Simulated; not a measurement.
# Al, PBE: a self-consistent calculation at fixed positions

Program: an electronic-structure code (development build), plane waves with its own PAW datasets. The system is an isolated atom, molecule or cluster in a periodic box.

## Input

Lengths are in Å, energies in eV and positions fractional. Keys for the starting density, mixing and convergence are left out.

```yaml
crystal:
  lattice:
    - [8.719341, 0.0, 0.0]
    - [0.0, 5.489571, 0.0]
    - [0.0, 0.0, 9.272831]
  atoms:
    - { symbol: Al, position: [0.127713, 0.344833, 0.806807] }
kpoints:
  mp_grid: { grid: [1, 1, 1], shift: [0.0, 0.0, 0.0] }
magnetization:
  spin_polarized: false
scf:
  occupations: { method: fermi_dirac }
  lower_state_search: "off"
hamiltonian:
  pseudopotentials: { kind: paw }
  xc: pbe
basis:
  ecutwfc: 420
```

## Result

- Free energy: -534.1966 eV per cell, -534.1966 eV per atom (its zero depends on the PAW datasets)
- Energy extrapolated to zero smearing: -534.0838 eV per cell
- Valence electrons: 3
- k-points at the start of the run: 1
- Spin: not polarised

Electrons near each atom are the smooth valence density's integral over a sphere (radii in Å: Al 1.40). The spheres may overlap, only waves up to 11 Å⁻¹ are summed, and the values aren't ionic charges.

| Atom | Electrons |
|---|---|
| Al 1 | 1.51 |

Long-wave Fourier components of the smooth valence density, as its integral over the cell times exp(-iG·r), in electrons:

| h k l | d, Å | Re | Im |
|---|---|---|---|
| 0 0 1 | 9.273 | 0.84 | 2.24 |
| 1 0 0 | 8.719 | 1.63 | -1.68 |
| 1 0 1 | 6.352 | 1.73 | 0.75 |
| 1 0 -1 | 6.352 | -0.81 | -1.70 |
| 0 1 0 | 5.490 | -1.00 | -1.48 |
| 0 1 1 | 4.724 | 0.84 | -1.19 |
| 0 1 -1 | 4.724 | -1.42 | 0.34 |
| 1 1 0 | 4.646 | -1.41 | -0.24 |
| 1 -1 0 | 4.646 | 0.29 | 1.40 |
| 0 0 2 | 4.636 | -0.94 | 0.82 |
| 2 0 0 | 4.360 | -0.04 | -1.14 |
| 1 1 1 | 4.154 | -0.21 | -1.15 |
| 1 1 -1 | 4.154 | -0.59 | 1.01 |
| 1 -1 1 | 4.154 | -0.99 | 0.62 |

This state isn't known to be the ground state.
